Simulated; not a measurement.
# F12Sb2K, r2SCAN: a self-consistent calculation at fixed positions

Program: an electronic-structure code (development build), plane waves with its own PAW datasets. The cell is a known structure type with other elements put in, at an estimated volume, with no exact symmetry. It was generated, and needn't be a real material.

## Input

Lengths are in Å, energies in eV and positions fractional. Keys for the starting density, mixing and convergence are left out.

```yaml
crystal:
  lattice:
    - [4.824116, 0.0, 0.0]
    - [-2.235792, 4.484304, 0.0]
    - [-1.515987, -3.171533, 7.760457]
  atoms:
    - { symbol: F, position: [0.297, 0.864, 0.515] }
    - { symbol: Sb, position: [0.898, 0.617, 0.395] }
    - { symbol: Sb, position: [0.578, 0.264, 0.896] }
    - { symbol: F, position: [0.18, 0.017, 0.771] }
    - { symbol: F, position: [0.797, 0.852, 0.515] }
    - { symbol: F, position: [0.477, 0.5, 0.021] }
    - { symbol: F, position: [0.633, 0.482, 0.771] }
    - { symbol: F, position: [0.679, 0.029, 0.771] }
    - { symbol: F, position: [0.999, 0.382, 0.27] }
    - { symbol: F, position: [0.501, 0.37, 0.27] }
    - { symbol: F, position: [0.522, 0.047, 0.021] }
    - { symbol: F, position: [0.953, 0.835, 0.27] }
    - { symbol: F, position: [0.975, 0.511, 0.021] }
    - { symbol: K, position: [0.0, 0.0, 0.0] }
    - { symbol: F, position: [0.843, 0.4, 0.515] }
kpoints:
  mp_grid: { grid: [5, 4, 3], shift: [0.0, 0.5, 0.0] }
magnetization:
  spin_polarized: false
scf:
  occupations: { method: gaussian, width: 0.0265 }
  lower_state_search: "off"
hamiltonian:
  pseudopotentials: { kind: paw }
  xc: r2scan
basis:
  ecutwfc: 500
```

## Result

- Free energy: -24242.9683 eV per cell, -1616.1979 eV per atom (its zero depends on the PAW datasets)
- Energy extrapolated to zero smearing: -24242.9646 eV per cell
- Valence electrons: 123
- k-points at the start of the run: 30
- Spin: not polarised

Electrons near each atom are the smooth valence density's integral over a sphere (radii in Å: F 0.96, Sb 1.40, K 1.40). The spheres may overlap, only waves up to 11 Å⁻¹ are summed, and the values aren't ionic charges.

| Atom | Electrons |
|---|---|
| F 1 | 6.92 |
| Sb 2 | 18.57 |
| Sb 3 | 18.34 |
| F 4 | 6.98 |
| F 5 | 6.92 |
| F 6 | 6.98 |
| F 7 | 6.97 |
| F 8 | 6.96 |
| F 9 | 6.94 |
| F 10 | 6.95 |
| F 11 | 7.00 |
| F 12 | 6.94 |
| F 13 | 6.99 |
| K 14 | 8.14 |
| F 15 | 6.97 |

Long-wave Fourier components of the smooth valence density, as its integral over the cell times exp(-iG·r), in electrons:

| h k l | d, Å | Re | Im |
|---|---|---|---|
| 0 0 1 | 7.761 | 8.09 | -0.82 |
| 0 1 -1 | 4.421 | -4.98 | -39.2 |
| 1 0 -1 | 4.234 | -16.5 | 15.1 |
| 1 -1 0 | 4.176 | -4.11 | -34.3 |
| 0 1 0 | 4.151 | -5.73 | -4.76 |
| 1 0 0 | 4.066 | 4.46 | 23.8 |
| 0 0 2 | 3.880 | 11.7 | 21.1 |
| 1 -1 1 | 3.732 | 4.33 | -0.47 |
| 1 -1 -1 | 3.624 | 3.53 | 3.27 |
| 0 1 -2 | 3.593 | -5.17 | 15.4 |
| 1 0 -2 | 3.445 | 11.7 | 1.80 |
| 0 1 1 | 3.192 | 11.0 | -3.36 |
| 1 0 1 | 3.188 | -18.7 | -21.9 |
| 1 -1 2 | 2.893 | 4.65 | -0.15 |

This state isn't known to be the ground state.
